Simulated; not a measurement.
# NiSbDy, HSE06: a self-consistent calculation at fixed positions

Program: an electronic-structure code (development build), plane waves with its own PAW datasets. The cell matches entry 1524279 of the Crystallography Open Database, at 1.030 times its volume per atom.

## Input

Lengths are in Å, energies in eV and positions fractional. Keys for the starting density, mixing and convergence are left out.

```yaml
crystal:
  lattice:
    - [0.0, 3.184707, 3.184707]
    - [3.184707, 0.0, 3.184707]
    - [3.184707, 3.184707, 0.0]
  atoms:
    - { symbol: Ni, position: [0.25, 0.25, 0.25] }
    - { symbol: Sb, position: [0.0, 0.0, 0.0] }
    - { symbol: Dy, position: [0.5, 0.5, 0.5] }
kpoints:
  mp_grid: { grid: [3, 3, 3], shift: [0, 0, 0] }
magnetization:
  spin_polarized: false
scf:
  occupations: { method: fermi_dirac }
hamiltonian:
  pseudopotentials: { kind: paw }
  xc: hse06
basis:
  ecutwfc: 420
```

## Result

The hybrid ran on the mesh above. Its free energy and density were then corrected to a 5×5×5 mesh, by adding the change that a PBE run showed between the two meshes.

- Free energy: -22929.0624 eV per cell, -7643.0208 eV per atom (its zero depends on the PAW datasets)
- Valence electrons: 53
- Spin: not polarised

Electrons near each atom are the smooth valence density's integral over a sphere (radii in Å: Ni 1.38, Sb 1.40, Dy 1.40). The spheres may overlap, only waves up to 11 Å⁻¹ are summed, and the values aren't ionic charges.

| Atom | Electrons |
|---|---|
| Ni 1 | 17.78 |
| Sb 2 | 13.26 |
| Dy 3 | 17.94 |

Long-wave Fourier components of the smooth valence density, as its integral over the cell times exp(-iG·r), in electrons:

| h k l | d, Å | Re | Im |
|---|---|---|---|
| 1 1 1 | 3.677 | -4.00 | 14.9 |
| 0 1 0 | 3.677 | -3.99 | -14.9 |
| 1 0 0 | 3.677 | -3.99 | -14.9 |
| 0 0 1 | 3.677 | -4.00 | -14.9 |
| 0 1 1 | 3.185 | 8.41 | 0.00 |
| 1 0 1 | 3.185 | 8.41 | 0.00 |
| 1 1 0 | 3.185 | 8.40 | 0.00 |
| 1 1 2 | 2.252 | 28.1 | 0.01 |
| 1 2 1 | 2.252 | 28.1 | -0.01 |
| 1 -1 0 | 2.252 | 28.1 | 0.00 |
| 2 1 1 | 2.252 | 28.1 | -0.01 |
| 0 1 -1 | 2.252 | 28.1 | -0.01 |
| 1 0 -1 | 2.252 | 28.1 | -0.01 |
| 1 2 2 | 1.921 | -2.73 | -10.1 |

A later search on this cell and these settings reached a state 181 meV per atom lower, so the state above isn't the ground state.
